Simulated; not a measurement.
# Ru2Si2Br, r2SCAN: a self-consistent calculation at fixed positions

Program: an electronic-structure code (development build), plane waves with its own PAW datasets. The cell is a known structure type with other elements put in, at an estimated volume. It was generated, and needn't be a real material.

## Input

Lengths are in Å, energies in eV and positions fractional. Keys for the starting density, mixing and convergence are left out.

```yaml
crystal:
  lattice:
    - [0.0, 4.233766, 0.0]
    - [4.233766, 0.0, 0.0]
    - [2.116883, 2.116883, -4.954062]
  atoms:
    - { symbol: Ru, position: [0.75, 0.25, 0.5] }
    - { symbol: Ru, position: [0.25, 0.75, 0.5] }
    - { symbol: Si, position: [0.3684, 0.3684, 0.2632] }
    - { symbol: Si, position: [0.6316, 0.6316, 0.7368] }
    - { symbol: Br, position: [0.0, 0.0, 0.0] }
kpoints:
  mp_grid: { grid: [5, 5, 4], shift: [0.0, 0.0, 0.5] }
magnetization:
  spin_polarized: false
scf:
  occupations: { method: fermi_dirac }
  lower_state_search: "off"
hamiltonian:
  pseudopotentials: { kind: paw }
  xc: r2scan
basis:
  ecutwfc: 500
```

## Result

- Free energy: -15851.8145 eV per cell, -3170.3629 eV per atom (its zero depends on the PAW datasets)
- Energy extrapolated to zero smearing: -15851.7510 eV per cell
- Valence electrons: 47
- k-points at the start of the run: 30
- Spin: not polarised

Electrons near each atom are the smooth valence density's integral over a sphere (radii in Å: Ru 1.40, Si 1.40, Br 1.40). The spheres may overlap, only waves up to 11 Å⁻¹ are summed, and the values aren't ionic charges.

| Atom | Electrons |
|---|---|
| Ru 1 | 15.26 |
| Ru 2 | 15.26 |
| Si 3 | 3.65 |
| Si 4 | 3.65 |
| Br 5 | 5.95 |

Long-wave Fourier components of the smooth valence density, as its integral over the cell times exp(-iG·r), in electrons:

| h k l | d, Å | Re | Im |
|---|---|---|---|
| 0 0 1 | 4.954 | -21.7 | 0.00 |
| 0 1 0 | 3.893 | 1.57 | 0.00 |
| 0 1 1 | 3.893 | 1.57 | 0.00 |
| 1 0 0 | 3.893 | 1.57 | 0.00 |
| 1 0 1 | 3.893 | 1.57 | 0.00 |
| 1 1 1 | 2.994 | -14.4 | 0.00 |
| 1 -1 0 | 2.994 | -14.4 | 0.00 |
| 0 1 2 | 2.604 | 3.21 | 0.00 |
| 0 1 -1 | 2.604 | 3.21 | 0.00 |
| 1 0 2 | 2.604 | 3.21 | 0.00 |
| 1 0 -1 | 2.604 | 3.21 | 0.00 |
| 1 1 0 | 2.562 | 18.3 | 0.00 |
| 1 1 2 | 2.562 | 18.3 | 0.00 |
| 1 -1 1 | 2.562 | 18.3 | 0.00 |

This state isn't known to be the ground state.
